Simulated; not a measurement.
# O2SeLa2, a composed functional: a self-consistent calculation at fixed positions

Program: an electronic-structure code (development build), plane waves with its own PAW datasets. The cell is a known structure type with other elements put in, at an estimated volume. It was generated, and needn't be a real material.

## Input

Lengths are in Å, energies in eV and positions fractional. Keys for the starting density, mixing and convergence are left out.

```yaml
crystal:
  lattice:
    - [4.041666, 0.0, 0.0]
    - [-2.020833, 3.50019, 0.0]
    - [0.0, 0.0, 7.133808]
  atoms:
    - { symbol: O, position: [0.3333, 0.6667, 0.62] }
    - { symbol: O, position: [0.6667, 0.3333, 0.38] }
    - { symbol: Se, position: [0.0, 0.0, 0.0] }
    - { symbol: La, position: [0.3333, 0.6667, 0.29] }
    - { symbol: La, position: [0.6667, 0.3333, 0.71] }
kpoints:
  mp_grid: { grid: [3, 3, 2], shift: [0, 0, 0] }
magnetization:
  spin_polarized: false
scf:
  occupations: { method: fermi_dirac, width: 0.0328 }
hamiltonian:
  pseudopotentials: { kind: paw }
  xc:
    exchange: pbe
    correlation: pbe
    exx: [{ coeff: 0.156, omega: 1.082 }, { coeff: 0.032 }]
basis:
  ecutwfc: 420
```

## Result

The hybrid ran on the mesh above. Its free energy and density were then corrected to a 5×5×3 mesh, by adding the change that a PBE run showed between the two meshes.

- Free energy: -19119.6948 eV per cell, -3823.9390 eV per atom (its zero depends on the PAW datasets)
- Valence electrons: 50
- k-points at the start of the run: 8
- Spin: not polarised

Electrons near each atom are the smooth valence density's integral over a sphere (radii in Å: O 0.95, Se 1.40, La 1.40). The spheres may overlap, only waves up to 11 Å⁻¹ are summed, and the values aren't ionic charges.

| Atom | Electrons |
|---|---|
| O 1 | 5.71 |
| O 2 | 5.71 |
| Se 3 | 15.17 |
| La 4 | 8.25 |
| La 5 | 8.25 |

Long-wave Fourier components of the smooth valence density, as its integral over the cell times exp(-iG·r), in electrons:

| h k l | d, Å | Re | Im |
|---|---|---|---|
| 0 0 1 | 7.134 | 2.10 | 0.00 |
| 0 0 2 | 3.567 | 3.69 | 0.00 |
| 0 1 0 | 3.500 | 1.85 | 0.00 |
| 1 0 0 | 3.500 | 1.85 | 0.00 |
| 1 -1 0 | 3.500 | 1.84 | 0.00 |
| 0 1 1 | 3.142 | 17.6 | 0.00 |
| 0 1 -1 | 3.142 | 14.2 | 0.00 |
| 1 0 1 | 3.142 | 14.2 | 0.00 |
| 1 0 -1 | 3.142 | 17.6 | 0.00 |
| 1 -1 1 | 3.142 | 17.6 | 0.00 |
| 1 -1 -1 | 3.142 | 14.2 | 0.00 |
| 0 1 2 | 2.498 | 16.2 | 0.00 |
| 0 1 -2 | 2.498 | 7.25 | 0.00 |
| 1 0 2 | 2.498 | 7.25 | 0.00 |

This state isn't known to be the ground state.
